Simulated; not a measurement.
# Tl2C2, PBE: a self-consistent calculation at fixed positions

Program: an electronic-structure code (development build), plane waves with its own PAW datasets. The cell is disordered. It was generated, and needn't be a real material.

## Input

Lengths are in Å, energies in eV and positions fractional. Keys for the starting density, mixing and convergence are left out.

```yaml
crystal:
  lattice:
    - [5.870299, 0.510562, -0.737169]
    - [0.074619, 5.575245, -0.101955]
    - [-0.007455, -0.467055, 4.304539]
  atoms:
    - { symbol: Tl, position: [0.929375, 0.790075, 0.966331] }
    - { symbol: Tl, position: [0.691768, 0.285326, 0.478047] }
    - { symbol: C, position: [0.294436, 0.929911, 0.556157] }
    - { symbol: C, position: [0.18463, 0.29465, 0.161861] }
kpoints:
  mp_grid: { grid: [3, 3, 4], shift: [0.0, 0.5, 0.0] }
magnetization:
  spin_polarized: false
scf:
  occupations: { method: fermi_dirac }
  lower_state_search: "off"
hamiltonian:
  pseudopotentials: { kind: paw }
  xc: pbe
basis:
  ecutwfc: 420
```

## Result

- Free energy: -23377.3500 eV per cell, -5844.3375 eV per atom (its zero depends on the PAW datasets)
- Energy extrapolated to zero smearing: -23377.2696 eV per cell
- Valence electrons: 34
- k-points at the start of the run: 19
- Spin: not polarised

Electrons near each atom are the smooth valence density's integral over a sphere (radii in Å: Tl 1.40, C 1.06). The spheres may overlap, only waves up to 11 Å⁻¹ are summed, and the values aren't ionic charges.

| Atom | Electrons |
|---|---|
| Tl 1 | 11.10 |
| Tl 2 | 11.10 |
| C 3 | 2.92 |
| C 4 | 2.93 |

Long-wave Fourier components of the smooth valence density, as its integral over the cell times exp(-iG·r), in electrons:

| h k l | d, Å | Re | Im |
|---|---|---|---|
| 1 0 0 | 5.863 | 6.27 | 7.95 |
| 0 1 0 | 5.512 | 2.45 | -1.90 |
| 0 0 1 | 4.263 | -1.37 | -0.82 |
| 1 1 0 | 4.200 | 4.73 | 6.87 |
| 1 -1 0 | 3.854 | -1.31 | -11.6 |
| 1 0 -1 | 3.669 | 12.4 | -3.85 |
| 0 1 -1 | 3.575 | 6.40 | 11.1 |
| 1 1 -1 | 3.294 | -9.61 | 7.42 |
| 1 0 1 | 3.262 | 9.56 | -2.02 |
| 0 1 1 | 3.200 | -3.64 | 13.9 |
| 2 0 0 | 2.931 | -3.90 | 0.42 |
| 1 -1 -1 | 2.861 | 9.44 | 0.92 |
| 1 -1 1 | 2.857 | 13.7 | 0.69 |
| 1 1 1 | 2.760 | -9.42 | 7.32 |

This state isn't known to be the ground state.
